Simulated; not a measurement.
# Pa, r2SCAN: a self-consistent calculation at fixed positions

Program: an electronic-structure code (development build), plane waves with its own PAW datasets. The cell matches entry 1537782 of the Crystallography Open Database, at 1.040 times its volume per atom.

## Input

Lengths are in Å, energies in eV and positions fractional. Keys for the starting density, mixing and convergence are left out.

```yaml
crystal:
  lattice:
    - [-1.995673, 1.995673, 1.643138]
    - [1.995673, -1.995673, 1.643138]
    - [1.995673, 1.995673, -1.643138]
  atoms:
    - { symbol: Pa, position: [0.0, 0.0, 0.0] }
kpoints:
  mp_grid: { grid: [7, 7, 6], shift: [0.0, 0.0, 0.5] }
magnetization:
  spin_polarized: false
scf:
  occupations: { method: fermi_dirac }
  lower_state_search: "off"
hamiltonian:
  pseudopotentials: { kind: paw }
  xc: r2scan
basis:
  ecutwfc: 500
```

## Result

- Free energy: -13657.5483 eV per cell, -13657.5483 eV per atom (its zero depends on the PAW datasets)
- Energy extrapolated to zero smearing: -13657.5042 eV per cell
- Valence electrons: 13
- k-points at the start of the run: 84
- Spin: not polarised

Electrons near each atom are the smooth valence density's integral over a sphere (radii in Å: Pa 1.40). The spheres may overlap, only waves up to 11 Å⁻¹ are summed, and the values aren't ionic charges.

| Atom | Electrons |
|---|---|
| Pa 1 | 9.91 |

Long-wave Fourier components of the smooth valence density, as its integral over the cell times exp(-iG·r), in electrons:

| h k l | d, Å | Re | Im |
|---|---|---|---|
| 0 0 1 | 2.822 | 4.08 | 0.00 |
| 1 -1 0 | 2.822 | 4.08 | 0.00 |
| 0 1 0 | 2.537 | 3.19 | 0.00 |
| 0 1 -1 | 2.537 | 3.19 | 0.00 |
| 1 0 0 | 2.537 | 3.19 | 0.00 |
| 1 0 -1 | 2.537 | 3.19 | 0.00 |
| 1 -1 1 | 1.996 | 1.57 | 0.00 |
| 1 -1 -1 | 1.996 | 1.57 | 0.00 |
| 1 1 -1 | 1.643 | 0.64 | 0.00 |
| 0 1 1 | 1.569 | 0.39 | 0.00 |
| 0 1 -2 | 1.569 | 0.40 | 0.00 |
| 1 0 1 | 1.569 | 0.39 | 0.00 |
| 1 0 -2 | 1.569 | 0.40 | 0.00 |
| 1 -2 0 | 1.569 | 0.40 | 0.00 |

This state isn't known to be the ground state.
